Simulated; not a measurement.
# S8Sc4Hg2, PBE: a self-consistent calculation at fixed positions

Program: an electronic-structure code (development build), plane waves with its own PAW datasets. The cell is a slab in vacuum. It was generated, and needn't be a real material.

## Input

Lengths are in Å, energies in eV and positions fractional. Keys for the starting density, mixing and convergence are left out.

```yaml
crystal:
  lattice:
    - [7.727512, 0.0, 0.0]
    - [4.113854, 6.509394, 0.0]
    - [0.0, 0.0, 23.86337688]
  atoms:
    - { symbol: S, position: [0.434231, 0.453455, 0.41783006] }
    - { symbol: S, position: [0.93368, 0.940869, 0.41925645] }
    - { symbol: S, position: [0.443084, 0.937022, 0.4171327] }
    - { symbol: S, position: [0.603209, 0.131273, 0.55053601] }
    - { symbol: S, position: [0.596365, 0.625054, 0.54705774] }
    - { symbol: S, position: [0.08219, 0.131238, 0.54863152] }
    - { symbol: S, position: [0.923493, 0.454965, 0.41543103] }
    - { symbol: S, position: [0.098646, 0.632452, 0.55048181] }
    - { symbol: Sc, position: [0.756878, 0.79338, 0.48447386] }
    - { symbol: Sc, position: [0.913043, 0.979977, 0.61745571] }
    - { symbol: Sc, position: [0.767771, 0.283627, 0.48440016] }
    - { symbol: Sc, position: [0.259525, 0.79662, 0.48314796] }
    - { symbol: Hg, position: [0.252199, 0.307718, 0.5801613] }
    - { symbol: Hg, position: [0.270676, 0.273872, 0.38254429] }
kpoints:
  mp_grid: { grid: [3, 3, 1], shift: [0.0, 0.5, 0.0] }
magnetization:
  spin_polarized: false
scf:
  occupations: { method: fermi_dirac }
hamiltonian:
  pseudopotentials: { kind: paw }
  xc: pbe
basis:
  ecutwfc: 420
```

## Result

- Free energy: -43398.4507 eV per cell, -3099.8893 eV per atom (its zero depends on the PAW datasets)
- Energy extrapolated to zero smearing: -43398.3336 eV per cell
- Valence electrons: 132
- k-points at the start of the run: 5
- Spin: not polarised

Electrons near each atom are the smooth valence density's integral over a sphere (radii in Å: S 1.32, Sc 1.40, Hg 1.40). The spheres may overlap, only waves up to 11 Å⁻¹ are summed, and the values aren't ionic charges.

| Atom | Electrons |
|---|---|
| S 1 | 5.23 |
| S 2 | 5.21 |
| S 3 | 5.32 |
| S 4 | 5.39 |
| S 5 | 5.27 |
| S 6 | 5.36 |
| S 7 | 5.24 |
| S 8 | 5.46 |
| Sc 9 | 9.37 |
| Sc 10 | 9.32 |
| Sc 11 | 9.41 |
| Sc 12 | 9.38 |
| Hg 13 | 18.77 |
| Hg 14 | 18.66 |

Long-wave Fourier components of the smooth valence density, as its integral over the cell times exp(-iG·r), in electrons:

| h k l | d, Å | Re | Im |
|---|---|---|---|
| 0 0 1 | 23.863 | -116 | -4.55 |
| 0 0 2 | 11.932 | 74.4 | 5.45 |
| 0 0 3 | 7.955 | -25.8 | -1.45 |
| 1 1 0 | 6.756 | -16.5 | 13.9 |
| 1 0 0 | 6.532 | 6.16 | -20.0 |
| 0 1 0 | 6.509 | 2.88 | -23.2 |
| 1 1 1 | 6.501 | 7.56 | -2.65 |
| 1 1 -1 | 6.501 | 16.2 | -17.9 |
| 1 0 1 | 6.301 | -10.1 | 21.3 |
| 1 0 -1 | 6.301 | 0.61 | 7.83 |
| 0 1 1 | 6.280 | -5.15 | 21.6 |
| 0 1 -1 | 6.280 | 1.01 | 12.3 |
| 0 0 4 | 5.966 | -11.6 | -5.21 |
| 1 1 2 | 5.879 | 7.12 | -7.23 |

This state isn't known to be the ground state.
